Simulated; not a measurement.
# Se4Ce2Rb2, PBE: a self-consistent calculation at fixed positions

Program: an electronic-structure code (development build), plane waves with its own PAW datasets. The cell is a known structure type with other elements put in, at an estimated volume. It was generated, and needn't be a real material.

## Input

Lengths are in Å, energies in eV and positions fractional. Keys for the starting density, mixing and convergence are left out.

```yaml
crystal:
  lattice:
    - [2.13581305, 3.69933438, 0.0]
    - [-2.13581305, 3.69933438, 0.0]
    - [-4.27162609, 2.46621555, 16.08707881]
  atoms:
    - { symbol: Se, position: [0.23239, 0.53522, 0.348585] }
    - { symbol: Se, position: [0.23239, 0.53522, 0.848585] }
    - { symbol: Se, position: [0.76761, 0.46478, 0.151415] }
    - { symbol: Se, position: [0.76761, 0.46478, 0.651415] }
    - { symbol: Ce, position: [0.5, 0.0, 0.25] }
    - { symbol: Ce, position: [0.5, 0.0, 0.75] }
    - { symbol: Rb, position: [0.0, 0.0, 0.0] }
    - { symbol: Rb, position: [0.0, 0.0, 0.5] }
kpoints:
  mp_grid: { grid: [5, 5, 2], shift: [0.0, 0.0, 0.5] }
magnetization:
  spin_polarized: true
scf:
  occupations: { method: fermi_dirac }
hamiltonian:
  pseudopotentials: { kind: paw }
  xc: pbe
basis:
  ecutwfc: 420
```

## Result

- Free energy: -41575.6678 eV per cell, -5196.9585 eV per atom (its zero depends on the PAW datasets)
- Energy extrapolated to zero smearing: -41575.4817 eV per cell
- Valence electrons: 106
- k-points at the start of the run: 15
- Spin: collinear
- Total spin moment of the cell: about 2.0 μB

Electrons near each atom are the smooth valence density's integral over a sphere (radii in Å: Se 1.40, Ce 1.40, Rb 1.40). The spheres may overlap, only waves up to 11 Å⁻¹ are summed, and the values aren't ionic charges. The spin moments are the program's own, from other spheres that don't overlap.

| Atom | Electrons | Spin moment, μB |
|---|---|---|
| Se 1 | 15.12 | -0.02 |
| Se 2 | 15.12 | -0.02 |
| Se 3 | 15.12 | -0.02 |
| Se 4 | 15.12 | -0.02 |
| Ce 5 | 9.30 | 0.94 |
| Ce 6 | 9.30 | 0.94 |
| Rb 7 | 7.46 | 0.00 |
| Rb 8 | 7.46 | 0.00 |

Long-wave Fourier components of the smooth valence density, as its integral over the cell times exp(-iG·r), in electrons:

| h k l | d, Å | Re | Im |
|---|---|---|---|
| 0 0 2 | 8.043 | -24.6 | 0.00 |
| 0 0 4 | 4.022 | -15.9 | 0.00 |
| 0 1 2 | 3.657 | 3.75 | 0.00 |
| 1 1 0 | 3.657 | 3.75 | 0.00 |
| 1 0 0 | 3.657 | 3.75 | 0.00 |
| 1 1 2 | 3.537 | -25.4 | 0.00 |
| 1 0 -2 | 3.537 | -25.4 | 0.00 |
| 0 1 0 | 3.537 | -25.4 | 0.00 |
| 0 1 4 | 3.154 | 59.8 | 0.00 |
| 1 0 2 | 3.154 | 59.8 | 0.00 |
| 1 1 -2 | 3.154 | 59.8 | 0.00 |
| 1 1 4 | 2.936 | 21.9 | 0.00 |
| 0 1 -2 | 2.936 | 21.9 | 0.00 |
| 1 0 -4 | 2.936 | 21.9 | 0.00 |

This state isn't known to be the ground state. An open f shell has many self-consistent states, and a run often ends in a higher one.
